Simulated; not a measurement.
# Ni3Sb4Se4, PBE: a self-consistent calculation at fixed positions

Program: an electronic-structure code (development build), plane waves with its own PAW datasets. The cell is a crystal's, with a point defect. It was generated, and needn't be a real material.

## Input

Lengths are in Å, energies in eV and positions fractional. Keys for the starting density, mixing and convergence are left out.

```yaml
crystal:
  lattice:
    - [6.198176, -0.032601, 0.011783]
    - [-0.032601, 6.022989, 0.004113]
    - [0.011783, 0.004113, 5.988727]
  atoms:
    - { symbol: Ni, position: [0.535796, 0.02635, 0.491738] }
    - { symbol: Ni, position: [0.508938, 0.482347, 0.034723] }
    - { symbol: Ni, position: [0.033413, 0.519685, 0.541132] }
    - { symbol: Sb, position: [0.623865, 0.634761, 0.691997] }
    - { symbol: Sb, position: [0.889217, 0.381257, 0.115061] }
    - { symbol: Sb, position: [0.132204, 0.91465, 0.332211] }
    - { symbol: Sb, position: [0.36952, 0.130261, 0.882626] }
    - { symbol: Se, position: [0.385625, 0.419766, 0.395609] }
    - { symbol: Se, position: [0.149018, 0.633441, 0.903783] }
    - { symbol: Se, position: [0.869605, 0.131344, 0.581894] }
    - { symbol: Se, position: [0.624138, 0.882921, 0.13438] }
kpoints:
  mp_grid: { grid: [3, 3, 3], shift: [0.0, 0.0, 0.0] }
magnetization:
  spin_polarized: false
scf:
  occupations: { method: fermi_dirac }
  lower_state_search: "off"
hamiltonian:
  pseudopotentials: { kind: paw }
  xc: pbe
basis:
  ecutwfc: 420
```

## Result

- Free energy: -65334.3526 eV per cell, -5939.4866 eV per atom (its zero depends on the PAW datasets)
- Energy extrapolated to zero smearing: -65334.2551 eV per cell
- Valence electrons: 178
- k-points at the start of the run: 14
- Spin: not polarised

Electrons near each atom are the smooth valence density's integral over a sphere (radii in Å: Ni 1.38, Sb 1.40, Se 1.40). The spheres may overlap, only waves up to 11 Å⁻¹ are summed, and the values aren't ionic charges.

| Atom | Electrons |
|---|---|
| Ni 1 | 17.86 |
| Ni 2 | 18.11 |
| Ni 3 | 17.63 |
| Sb 4 | 13.12 |
| Sb 5 | 13.06 |
| Sb 6 | 13.00 |
| Sb 7 | 13.06 |
| Se 8 | 15.12 |
| Se 9 | 15.10 |
| Se 10 | 15.14 |
| Se 11 | 15.06 |

Long-wave Fourier components of the smooth valence density, as its integral over the cell times exp(-iG·r), in electrons:

| h k l | d, Å | Re | Im |
|---|---|---|---|
| 1 0 0 | 6.198 | -18.7 | -0.84 |
| 0 1 0 | 6.023 | -16.5 | -1.61 |
| 0 0 1 | 5.989 | -10.8 | -3.48 |
| 1 -1 0 | 4.343 | -14.6 | 8.86 |
| 1 0 1 | 4.315 | -14.8 | 1.93 |
| 1 0 -1 | 4.298 | -14.4 | -7.75 |
| 1 1 0 | 4.296 | -8.94 | 11.8 |
| 0 1 1 | 4.250 | -18.9 | 1.55 |
| 0 1 -1 | 4.244 | -15.9 | 15.4 |
| 1 -1 1 | 3.518 | 13.6 | -15.6 |
| 1 -1 -1 | 3.513 | 11.5 | -5.06 |
| 1 1 1 | 3.497 | 8.89 | -17.5 |
| 1 1 -1 | 3.485 | 8.69 | -3.75 |
| 2 0 0 | 3.099 | 36.7 | -13.0 |

This state isn't known to be the ground state.
